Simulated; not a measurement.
# Be2Cl, PBE: a self-consistent calculation at fixed positions

Program: an electronic-structure code (development build), plane waves with its own PAW datasets. The cell is a known structure type with other elements put in, then strained and with its atoms displaced. It was generated, and needn't be a real material.

## Input

Lengths are in Å, energies in eV and positions fractional. Keys for the starting density, mixing and convergence are left out.

```yaml
crystal:
  lattice:
    - [-0.048928, 2.565582, 2.670532]
    - [2.595427, -0.060018, 2.681622]
    - [2.511103, 2.492349, 0.024305]
  atoms:
    - { symbol: Be, position: [0.263158, 0.206274, 0.236092] }
    - { symbol: Be, position: [0.692446, 0.782977, 0.765952] }
    - { symbol: Cl, position: [0.989311, 0.99925, 0.959748] }
kpoints:
  mp_grid: { grid: [6, 6, 6], shift: [0.5, 0.5, 0.0] }
magnetization:
  spin_polarized: false
scf:
  occupations: { method: fermi_dirac }
  lower_state_search: "off"
hamiltonian:
  pseudopotentials: { kind: paw }
  xc: pbe
basis:
  ecutwfc: 420
```

## Result

- Free energy: -1260.2029 eV per cell, -420.0676 eV per atom (its zero depends on the PAW datasets)
- Energy extrapolated to zero smearing: -1260.1759 eV per cell
- Valence electrons: 11
- k-points at the start of the run: 108
- Spin: not polarised

Electrons near each atom are the smooth valence density's integral over a sphere (radii in Å: Be 1.31, Cl 1.28). The spheres may overlap, only waves up to 11 Å⁻¹ are summed, and the values aren't ionic charges.

| Atom | Electrons |
|---|---|
| Be 1 | 2.09 |
| Be 2 | 2.11 |
| Cl 3 | 6.49 |

Long-wave Fourier components of the smooth valence density, as its integral over the cell times exp(-iG·r), in electrons:

| h k l | d, Å | Re | Im |
|---|---|---|---|
| 0 1 0 | 3.062 | 3.72 | 0.03 |
| 1 0 0 | 3.045 | 3.09 | 0.19 |
| 1 1 1 | 2.965 | 2.98 | 1.04 |
| 0 0 1 | 2.929 | 3.25 | 0.83 |
| 1 1 0 | 2.664 | 2.07 | 0.07 |
| 0 1 1 | 2.575 | 2.05 | 0.68 |
| 1 0 1 | 2.556 | 1.94 | 0.76 |
| 1 2 1 | 1.864 | 0.98 | 0.35 |
| 1 -1 0 | 1.863 | 1.01 | 0.06 |
| 2 1 1 | 1.850 | 0.96 | 0.40 |
| 0 1 -1 | 1.839 | 0.97 | -0.26 |
| 1 0 -1 | 1.839 | 0.97 | -0.21 |
| 1 1 2 | 1.769 | 0.58 | 0.44 |
| 1 2 0 | 1.607 | 0.43 | 0.02 |

This state isn't known to be the ground state.
